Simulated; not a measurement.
# Cr2Se8P2, r2SCAN: a self-consistent calculation at fixed positions

Program: an electronic-structure code (development build), plane waves with its own PAW datasets. The cell is a known structure type with other elements put in, then strained and with its atoms displaced. It was generated, and needn't be a real material.

## Input

Lengths are in Å, energies in eV and positions fractional. Keys for the starting density, mixing and convergence are left out.

```yaml
crystal:
  lattice:
    - [5.603602, 3.860675, -0.07269]
    - [5.573253, -3.815193, -0.061566]
    - [0.282885, 0.010253, -6.704047]
  atoms:
    - { symbol: Cr, position: [0.514252, 0.496459, 0.009631] }
    - { symbol: Se, position: [0.871891, 0.376609, 0.863027] }
    - { symbol: Se, position: [0.625864, 0.122132, 0.125865] }
    - { symbol: Se, position: [0.367056, 0.835581, 0.817356] }
    - { symbol: Se, position: [0.139261, 0.631898, 0.183765] }
    - { symbol: Se, position: [0.659808, 0.620461, 0.293947] }
    - { symbol: Se, position: [0.404471, 0.340535, 0.703524] }
    - { symbol: Cr, position: [0.993958, 0.013478, 0.995554] }
    - { symbol: P, position: [0.559015, 0.050199, 0.835903] }
    - { symbol: P, position: [0.942127, 0.459494, 0.176777] }
    - { symbol: Se, position: [0.121494, 0.144374, 0.308876] }
    - { symbol: Se, position: [0.855198, 0.894631, 0.703809] }
kpoints:
  mp_grid: { grid: [3, 3, 3], shift: [0.0, 0.0, 0.0] }
magnetization:
  spin_polarized: false
scf:
  occupations: { method: fermi_dirac }
  lower_state_search: "off"
hamiltonian:
  pseudopotentials: { kind: paw }
  xc: r2scan
basis:
  ecutwfc: 500
```

## Result

- Free energy: -52108.2744 eV per cell, -4342.3562 eV per atom (its zero depends on the PAW datasets)
- Energy extrapolated to zero smearing: -52108.0108 eV per cell
- Valence electrons: 166
- k-points at the start of the run: 14
- Spin: not polarised

Electrons near each atom are the smooth valence density's integral over a sphere (radii in Å: Cr 1.40, Se 1.40, P 1.39). The spheres may overlap, only waves up to 11 Å⁻¹ are summed, and the values aren't ionic charges.

| Atom | Electrons |
|---|---|
| Cr 1 | 13.40 |
| Se 2 | 15.15 |
| Se 3 | 15.30 |
| Se 4 | 15.12 |
| Se 5 | 15.28 |
| Se 6 | 15.36 |
| Se 7 | 15.24 |
| Cr 8 | 13.30 |
| P 9 | 5.54 |
| P 10 | 5.58 |
| Se 11 | 15.05 |
| Se 12 | 15.22 |

Long-wave Fourier components of the smooth valence density, as its integral over the cell times exp(-iG·r), in electrons:

| h k l | d, Å | Re | Im |
|---|---|---|---|
| 0 0 1 | 6.700 | 43.2 | 0.41 |
| 1 0 0 | 6.348 | -0.87 | 8.71 |
| 0 1 0 | 6.301 | -0.39 | -5.41 |
| 1 1 0 | 5.580 | 20.0 | -0.37 |
| 1 0 1 | 4.686 | -3.15 | -4.57 |
| 0 1 1 | 4.657 | -0.32 | 7.80 |
| 1 0 -1 | 4.534 | -0.18 | 17.7 |
| 0 1 -1 | 4.527 | -2.52 | -15.1 |
| 1 1 1 | 4.407 | 13.6 | 5.55 |
| 1 1 -1 | 4.178 | 33.4 | -4.69 |
| 1 -1 0 | 3.838 | 14.8 | -0.17 |
| 2 1 0 | 3.358 | -0.77 | -12.5 |
| 0 0 2 | 3.350 | -37.5 | 0.69 |
| 1 2 0 | 3.337 | 4.15 | 13.3 |

This state isn't known to be the ground state.
